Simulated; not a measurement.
# La8O8I8, r2SCAN: a self-consistent calculation at fixed positions

Program: an electronic-structure code (development build), plane waves with its own PAW datasets. The cell is strained, with displaced atoms. It was generated, and needn't be a real material.

## Input

Lengths are in Å, energies in eV and positions fractional. Keys for the starting density, mixing and convergence are left out.

```yaml
crystal:
  lattice:
    - [8.492613, 4.240881, 0.006128]
    - [-0.002064, 8.485889, -0.010855]
    - [4.259547, -0.012985, 9.343826]
  atoms:
    - { symbol: La, position: [0.42171, 0.049717, 0.138815] }
    - { symbol: La, position: [0.428164, 0.527441, 0.140482] }
    - { symbol: La, position: [0.915201, 0.285829, 0.148119] }
    - { symbol: La, position: [0.918481, 0.780635, 0.142285] }
    - { symbol: La, position: [0.315354, 0.342351, 0.856364] }
    - { symbol: La, position: [0.32193, 0.847179, 0.876031] }
    - { symbol: La, position: [0.813821, 0.095248, 0.871989] }
    - { symbol: La, position: [0.808449, 0.593005, 0.876289] }
    - { symbol: O, position: [0.991415, 0.01326, 0.003226] }
    - { symbol: O, position: [0.999124, 0.500776, 0.001568] }
    - { symbol: O, position: [0.50569, 0.266859, 0.997944] }
    - { symbol: O, position: [0.506256, 0.762525, 0.009039] }
    - { symbol: O, position: [0.23078, 0.137206, 0.997474] }
    - { symbol: O, position: [0.263086, 0.612286, 0.997728] }
    - { symbol: O, position: [0.729498, 0.381553, 0.012248] }
    - { symbol: O, position: [0.748742, 0.887396, 0.004088] }
    - { symbol: I, position: [0.168597, 0.159863, 0.662531] }
    - { symbol: I, position: [0.176361, 0.659536, 0.653587] }
    - { symbol: I, position: [0.681183, 0.403057, 0.654451] }
    - { symbol: I, position: [0.662677, 0.924639, 0.657049] }
    - { symbol: I, position: [0.064125, 0.467779, 0.331577] }
    - { symbol: I, position: [0.06917, 0.974339, 0.346105] }
    - { symbol: I, position: [0.596522, 0.208581, 0.325717] }
    - { symbol: I, position: [0.569166, 0.70274, 0.355171] }
kpoints:
  mp_grid: { grid: [3, 3, 2], shift: [0.5, 0.5, 0.0] }
magnetization:
  spin_polarized: false
scf:
  occupations: { method: gaussian, width: 0.1757 }
  lower_state_search: "off"
hamiltonian:
  pseudopotentials: { kind: paw }
  xc: r2scan
basis:
  ecutwfc: 500
```

## Result

- Free energy: -114941.2263 eV per cell, -4789.2178 eV per atom (its zero depends on the PAW datasets)
- Energy extrapolated to zero smearing: -114941.2263 eV per cell
- Valence electrons: 272
- k-points at the start of the run: 10
- Spin: not polarised

Electrons near each atom are the smooth valence density's integral over a sphere (radii in Å: La 1.40, O 0.95, I 1.40). The spheres may overlap, only waves up to 11 Å⁻¹ are summed, and the values aren't ionic charges.

| Atom | Electrons |
|---|---|
| La 1 | 8.07 |
| La 2 | 8.19 |
| La 3 | 8.12 |
| La 4 | 8.09 |
| La 5 | 8.08 |
| La 6 | 8.10 |
| La 7 | 8.16 |
| La 8 | 8.12 |
| O 9 | 5.67 |
| O 10 | 5.67 |
| O 11 | 5.69 |
| O 12 | 5.69 |
| O 13 | 5.67 |
| O 14 | 5.65 |
| O 15 | 5.70 |
| O 16 | 5.68 |
| I 17 | 15.13 |
| I 18 | 15.11 |
| I 19 | 15.12 |
| I 20 | 15.12 |
| I 21 | 15.15 |
| I 22 | 15.12 |
| I 23 | 15.17 |
| I 24 | 15.12 |

Long-wave Fourier components of the smooth valence density, as the integral over the cell of the density times exp(-iG·r), in electrons:

| h k l | d, Å | Re | Im |
|---|---|---|---|
| 0 0 1 | 9.338 | 28.1 | -3.44 |
| 1 0 1 | 7.739 | 2.74 | -1.91 |
| 1 0 0 | 7.724 | -0.29 | 4.63 |
| 1 1 0 | 7.439 | 4.13 | -1.56 |
| 0 1 0 | 7.436 | -0.53 | -5.27 |
| 0 1 -1 | 6.493 | -0.45 | -5.15 |
| 1 1 1 | 6.478 | -2.12 | 0.58 |
| 1 1 -1 | 5.327 | -2.10 | 4.98 |
| 0 1 1 | 5.316 | -1.10 | -0.38 |
| 1 0 2 | 5.028 | -2.61 | 2.59 |
| 1 0 -1 | 5.015 | -5.58 | 2.06 |
| 1 -1 1 | 4.676 | 1.54 | -0.61 |
| 2 1 1 | 4.673 | -1.48 | 5.03 |
| 0 0 2 | 4.669 | -7.12 | -2.69 |

This state isn't known to be the ground state.
